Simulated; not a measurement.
# H2Hf, PBE: a self-consistent calculation at fixed positions

Program: an electronic-structure code (development build), plane waves with its own PAW datasets. The cell is strained, with displaced atoms. It was generated, and needn't be a real material.

## Input

Lengths are in Å, energies in eV and positions fractional. Keys for the starting density, mixing and convergence are left out.

```yaml
crystal:
  lattice:
    - [-1.703323, 1.813161, 2.239561]
    - [1.705491, -1.715059, 2.163052]
    - [1.714618, 1.726354, -2.161323]
  atoms:
    - { symbol: H, position: [0.79571, 0.209844, 0.490451] }
    - { symbol: H, position: [0.24348, 0.753262, 0.47442] }
    - { symbol: Hf, position: [0.969949, 0.017043, 0.962676] }
kpoints:
  mp_grid: { grid: [6, 7, 7], shift: [0.5, 0.0, 0.5] }
magnetization:
  spin_polarized: false
scf:
  occupations: { method: fermi_dirac }
  lower_state_search: "off"
hamiltonian:
  pseudopotentials: { kind: paw }
  xc: pbe
basis:
  ecutwfc: 420
```

## Result

- Free energy: -15754.2329 eV per cell, -5251.4110 eV per atom (its zero depends on the PAW datasets)
- Energy extrapolated to zero smearing: -15754.2228 eV per cell
- Valence electrons: 28
- k-points at the start of the run: 147
- Spin: not polarised

Electrons near each atom are the smooth valence density's integral over a sphere (radii in Å: H 0.66, Hf 1.40). The spheres may overlap, only waves up to 11 Å⁻¹ are summed, and the values aren't ionic charges.

| Atom | Electrons |
|---|---|
| H 1 | 0.77 |
| H 2 | 0.74 |
| Hf 3 | 24.17 |

Long-wave Fourier components of the smooth valence density, as its integral over the cell times exp(-iG·r), in electrons:

| h k l | d, Å | Re | Im |
|---|---|---|---|
| 1 0 0 | 2.818 | 16.6 | 3.13 |
| 0 1 0 | 2.701 | 16.2 | -1.72 |
| 1 0 -1 | 2.699 | 15.9 | -0.70 |
| 0 1 -1 | 2.699 | 14.9 | -5.39 |
| 0 0 1 | 2.467 | 13.4 | 3.36 |
| 1 -1 0 | 2.451 | 13.2 | 4.65 |
| 1 1 -1 | 2.200 | 12.3 | -1.93 |
| 1 -1 1 | 1.768 | 9.63 | 5.09 |
| 1 -1 -1 | 1.710 | 10.5 | 0.33 |
| 1 1 0 | 1.668 | 10.2 | 0.77 |
| 2 0 -1 | 1.662 | 9.98 | 1.09 |
| 1 1 -2 | 1.617 | 8.99 | -3.54 |
| 0 2 -1 | 1.613 | 8.71 | -3.79 |
| 1 0 1 | 1.502 | 7.05 | 3.20 |

This state isn't known to be the ground state.
